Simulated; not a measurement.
# Rh2O4, r2SCAN +U with spin-orbit coupling: a self-consistent calculation at fixed positions

Program: an electronic-structure code (development build), plane waves with its own PAW datasets. The cell is a known structure type with other elements put in, at an estimated volume. It was generated, and needn't be a real material.

## Input

Lengths are in Å, energies in eV and positions fractional. Keys for the starting density, mixing and convergence are left out.

```yaml
crystal:
  lattice:
    - [4.62215474, 0.0, 0.0]
    - [0.0, 4.62215474, 0.0]
    - [0.0, 0.0, 3.03838117]
  atoms:
    - { symbol: Rh, position: [0.0, 0.0, 0.0] }
    - { symbol: Rh, position: [0.5, 0.5, 0.5] }
    - { symbol: O, position: [0.304, 0.304, 0.0] }
    - { symbol: O, position: [0.696, 0.696, 0.0] }
    - { symbol: O, position: [0.804, 0.196, 0.5] }
    - { symbol: O, position: [0.196, 0.804, 0.5] }
kpoints:
  mp_grid: { grid: [4, 4, 6], shift: [0.0, 0.0, 0.0] }
magnetization:
  noncollinear: true
  spin_orbit: true
scf:
  occupations: { method: gaussian, width: 0.0235 }
hamiltonian:
  pseudopotentials: { kind: paw_fr }
  xc: r2scan
  hubbard:
    projectors: all-electron-ortho-atomic
    sites: [{ species: Rh, l: d, u_eff: 2.79 }]
basis:
  ecutwfc: 500
```

## Result

- Free energy: -15082.1246 eV per cell, -2513.6874 eV per atom (its zero depends on the PAW datasets)
- Energy extrapolated to zero smearing: -15082.1240 eV per cell
- Valence electrons: 58
- k-points at the start of the run: 24
- Spin: spinor wavefunctions, with every site's spin moment under 0.01 μB

Electrons near each atom are the smooth valence density's integral over a sphere (radii in Å: Rh 1.40, O 0.95). The spheres may overlap, only waves up to 11 Å⁻¹ are summed, and the values aren't ionic charges.

| Atom | Electrons |
|---|---|
| Rh 1 | 16.80 |
| Rh 2 | 16.80 |
| O 3 | 5.69 |
| O 4 | 5.69 |
| O 5 | 5.69 |
| O 6 | 5.69 |

Eigenvalues of the Hubbard occupation matrices (spin and orbital together):

- Rh 1 4d: 0.43 0.43 0.45 0.45 0.85 0.85 0.92 0.92 0.98 0.98
- Rh 2 4d: 0.43 0.43 0.45 0.45 0.85 0.85 0.92 0.92 0.98 0.98

Long-wave Fourier components of the smooth valence density, as its integral over the cell times exp(-iG·r), in electrons:

| h k l | d, Å | Re | Im |
|---|---|---|---|
| 1 1 0 | 3.268 | 24.3 | 0.00 |
| 1 -1 0 | 3.268 | 24.3 | 0.00 |
| 0 1 1 | 2.539 | 12.8 | 0.00 |
| 0 1 -1 | 2.539 | 12.8 | 0.00 |
| 1 0 1 | 2.539 | 12.8 | 0.00 |
| 1 0 -1 | 2.539 | 12.8 | 0.00 |
| 0 2 0 | 2.311 | 5.24 | 0.00 |
| 2 0 0 | 2.311 | 5.24 | 0.00 |
| 1 1 1 | 2.225 | -12.1 | 0.00 |
| 1 1 -1 | 2.225 | -12.1 | 0.00 |
| 1 -1 1 | 2.225 | 12.1 | 0.00 |
| 1 -1 -1 | 2.225 | 12.1 | 0.00 |
| 1 2 0 | 2.067 | 7.44 | 0.00 |
| 1 -2 0 | 2.067 | -7.44 | 0.00 |

A later search on this cell and these settings reached a state 28 meV per atom lower, so the state above isn't the ground state.
